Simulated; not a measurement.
# Zn2Li2, r2SCANh: a self-consistent calculation at fixed positions

Program: an electronic-structure code (development build), plane waves with its own PAW datasets. The cell is strained, with displaced atoms. It was generated, and needn't be a real material.

## Input

Lengths are in Å, energies in eV and positions fractional. Keys for the starting density, mixing and convergence are left out.

```yaml
crystal:
  lattice:
    - [0.008252, 3.05556, 3.053379]
    - [3.060649, -0.005572, 3.067203]
    - [3.054168, 3.062902, 0.00091]
  atoms:
    - { symbol: Zn, position: [0.506266, 0.517434, 0.450055] }
    - { symbol: Zn, position: [0.769456, 0.768951, 0.720771] }
    - { symbol: Li, position: [0.023379, 0.986732, 0.995203] }
    - { symbol: Li, position: [0.214705, 0.243221, 0.268009] }
kpoints:
  mp_grid: { grid: [3, 3, 3], shift: [0, 0, 0] }
magnetization:
  spin_polarized: false
scf:
  occupations: { method: fermi_dirac, width: 0.0115 }
hamiltonian:
  pseudopotentials: { kind: paw }
  xc: r2scanh
basis:
  ecutwfc: 500
```

## Result

The hybrid ran on the mesh above. Its free energy and density were then corrected to a 5×5×5 mesh, by adding the change that an r2SCAN run showed between the two meshes.

- Free energy: -7061.0870 eV per cell, -1765.2718 eV per atom (its zero depends on the PAW datasets)
- Valence electrons: 30
- k-points at the start of the run: 14
- Spin: not polarised

Electrons near each atom are the smooth valence density's integral over a sphere (radii in Å: Zn 1.40, Li 1.40). The spheres may overlap, only waves up to 11 Å⁻¹ are summed, and the values aren't ionic charges.

| Atom | Electrons |
|---|---|
| Zn 1 | 11.29 |
| Zn 2 | 11.29 |
| Li 3 | 2.84 |
| Li 4 | 2.85 |

Long-wave Fourier components of the smooth valence density, as its integral over the cell times exp(-iG·r), in electrons:

| h k l | d, Å | Re | Im |
|---|---|---|---|
| 0 1 0 | 3.542 | -5.92 | 8.28 |
| 1 1 1 | 3.533 | -7.88 | -8.75 |
| 0 0 1 | 3.531 | -8.62 | 4.22 |
| 1 0 0 | 3.520 | -5.57 | 7.19 |
| 1 0 1 | 3.062 | -0.31 | 1.38 |
| 1 1 0 | 3.060 | 0.22 | 0.17 |
| 0 1 1 | 3.053 | -0.17 | 1.53 |
| 0 1 -1 | 2.169 | 15.7 | -4.49 |
| 1 2 1 | 2.167 | 16.5 | -0.45 |
| 1 1 2 | 2.163 | 15.8 | 4.04 |
| 1 -1 0 | 2.161 | 16.5 | 0.37 |
| 2 1 1 | 2.160 | 16.3 | -0.09 |
| 1 0 -1 | 2.156 | 15.7 | -4.14 |
| 1 2 0 | 1.849 | -6.87 | -2.65 |

This state isn't known to be the ground state.
